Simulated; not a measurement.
# O8S2Li2Cs2, r2SCAN: a self-consistent calculation at fixed positions

Program: an electronic-structure code (development build), plane waves with its own PAW datasets. The cell is a known structure type with other elements put in, at an estimated volume. It was generated, and needn't be a real material.

## Input

Lengths are in Å, energies in eV and positions fractional. Keys for the starting density, mixing and convergence are left out.

```yaml
crystal:
  lattice:
    - [5.253592, 0.0, 0.0]
    - [-2.626796, 4.549745, 0.0]
    - [0.0, 0.0, 8.821204]
  atoms:
    - { symbol: O, position: [0.5979, 0.9425, 0.9538] }
    - { symbol: O, position: [0.6554, 0.5979, 0.4538] }
    - { symbol: O, position: [0.0575, 0.6554, 0.9538] }
    - { symbol: O, position: [0.4021, 0.0575, 0.4538] }
    - { symbol: O, position: [0.3446, 0.4021, 0.9538] }
    - { symbol: O, position: [0.9425, 0.3446, 0.4538] }
    - { symbol: S, position: [0.3333, 0.6667, 0.9007] }
    - { symbol: S, position: [0.6666, 0.3333, 0.4007] }
    - { symbol: Li, position: [0.3333, 0.6667, 0.5134] }
    - { symbol: Li, position: [0.6666, 0.3333, 0.0134] }
    - { symbol: Cs, position: [0.0, 0.0, 0.1938] }
    - { symbol: Cs, position: [0.0, 0.0, 0.6938] }
    - { symbol: O, position: [0.3333, 0.6667, 0.731] }
    - { symbol: O, position: [0.6666, 0.3333, 0.231] }
kpoints:
  mp_grid: { grid: [4, 4, 2], shift: [0.0, 0.0, 0.5] }
magnetization:
  spin_polarized: false
scf:
  occupations: { method: fermi_dirac }
  lower_state_search: "off"
hamiltonian:
  pseudopotentials: { kind: paw }
  xc: r2scan
basis:
  ecutwfc: 500
```

## Result

- Free energy: -18149.7443 eV per cell, -1296.4103 eV per atom (its zero depends on the PAW datasets)
- Energy extrapolated to zero smearing: -18149.7443 eV per cell
- Valence electrons: 84
- k-points at the start of the run: 16
- Spin: not polarised

Electrons near each atom are the smooth valence density's integral over a sphere (radii in Å: O 0.95, S 1.32, Li 1.40, Cs 1.40). The spheres may overlap, only waves up to 11 Å⁻¹ are summed, and the values aren't ionic charges.

| Atom | Electrons |
|---|---|
| O 1 | 5.96 |
| O 2 | 5.96 |
| O 3 | 5.96 |
| O 4 | 5.96 |
| O 5 | 5.96 |
| O 6 | 5.96 |
| S 7 | 9.83 |
| S 8 | 9.83 |
| Li 9 | 3.51 |
| Li 10 | 3.51 |
| Cs 11 | 6.74 |
| Cs 12 | 6.74 |
| O 13 | 5.97 |
| O 14 | 5.97 |

Long-wave Fourier components of the smooth valence density, as its integral over the cell times exp(-iG·r), in electrons:

| h k l | d, Å | Re | Im |
|---|---|---|---|
| 0 1 0 | 4.550 | -5.25 | 0.00 |
| 1 0 0 | 4.550 | -5.26 | 0.00 |
| 1 -1 0 | 4.550 | -5.26 | 0.00 |
| 0 0 2 | 4.411 | 15.1 | 14.3 |
| 0 1 1 | 4.044 | -14.5 | 5.93 |
| 0 1 -1 | 4.044 | 14.5 | 5.93 |
| 1 0 1 | 4.044 | 14.5 | -5.93 |
| 1 0 -1 | 4.044 | -14.5 | -5.93 |
| 1 -1 1 | 4.044 | -14.5 | 5.93 |
| 1 -1 -1 | 4.044 | 14.5 | 5.93 |
| 0 1 2 | 3.167 | -6.62 | -7.41 |
| 0 1 -2 | 3.167 | -6.62 | 7.41 |
| 1 0 2 | 3.167 | -6.62 | -7.41 |
| 1 0 -2 | 3.167 | -6.62 | 7.41 |

This state isn't known to be the ground state.
